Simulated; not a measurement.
# Rh2BaB2, LDA: a self-consistent calculation at fixed positions

Program: an electronic-structure code (development build), plane waves with its own PAW datasets. The cell matches entry 7209430 of the Crystallography Open Database, at 0.987 times its volume per atom.

## Input

Lengths are in Å, energies in eV and positions fractional. Keys for the starting density, mixing and convergence are left out.

```yaml
crystal:
  lattice:
    - [0.0, 3.897461, 0.0]
    - [3.897461, 0.0, 0.0]
    - [1.94873, 1.94873, -5.5998]
  atoms:
    - { symbol: Rh, position: [0.75, 0.25, 0.5], spin: 1, spin_axis: [0.84816, -0.0706, -0.52501] }
    - { symbol: Rh, position: [0.25, 0.75, 0.5], spin: 1, spin_axis: [0.97532, -0.00725, -0.2207] }
    - { symbol: Ba, position: [0.0, 0.0, 0.0] }
    - { symbol: B, position: [0.319, 0.319, 0.362] }
    - { symbol: B, position: [0.681, 0.681, 0.638] }
kpoints:
  mp_grid: { grid: [5, 5, 3], shift: [0.5, 0.5, 0.5] }
magnetization:
  noncollinear: true
  spin_orbit: false
scf:
  occupations: { method: fermi_dirac }
hamiltonian:
  pseudopotentials: { kind: paw }
  xc: lda
basis:
  ecutwfc: 420
```

## Result

- Free energy: -18638.8629 eV per cell, -3727.7726 eV per atom (its zero depends on the PAW datasets)
- Energy extrapolated to zero smearing: -18638.8326 eV per cell
- Valence electrons: 50
- k-points at the start of the run: 24
- Spin: spinor wavefunctions, with every site's spin moment under 0.01 μB

Electrons near each atom are the smooth valence density's integral over a sphere (radii in Å: Rh 1.40, Ba 1.40, B 1.15). The spheres may overlap, only waves up to 11 Å⁻¹ are summed, and the values aren't ionic charges.

| Atom | Electrons |
|---|---|
| Rh 1 | 16.75 |
| Rh 2 | 16.75 |
| Ba 3 | 7.40 |
| B 4 | 3.02 |
| B 5 | 3.02 |

Long-wave Fourier components of the smooth valence density, as its integral over the cell times exp(-iG·r), in electrons:

| h k l | d, Å | Re | Im |
|---|---|---|---|
| 0 0 1 | 5.600 | -25.6 | 0.00 |
| 0 1 0 | 3.681 | 3.22 | 0.00 |
| 0 1 1 | 3.681 | 3.22 | 0.00 |
| 1 0 0 | 3.681 | 3.22 | 0.00 |
| 1 0 1 | 3.681 | 3.22 | 0.00 |
| 0 0 2 | 2.800 | 22.4 | 0.00 |
| 1 1 1 | 2.756 | -14.6 | 0.00 |
| 1 -1 0 | 2.756 | -14.6 | 0.00 |
| 0 1 2 | 2.696 | 4.85 | 0.00 |
| 1 0 2 | 2.696 | 4.85 | 0.00 |
| 0 1 -1 | 2.696 | 4.85 | 0.00 |
| 1 0 -1 | 2.696 | 4.85 | 0.00 |
| 1 1 0 | 2.473 | 18.7 | 0.00 |
| 1 1 2 | 2.473 | 18.7 | 0.00 |

This state isn't known to be the ground state.
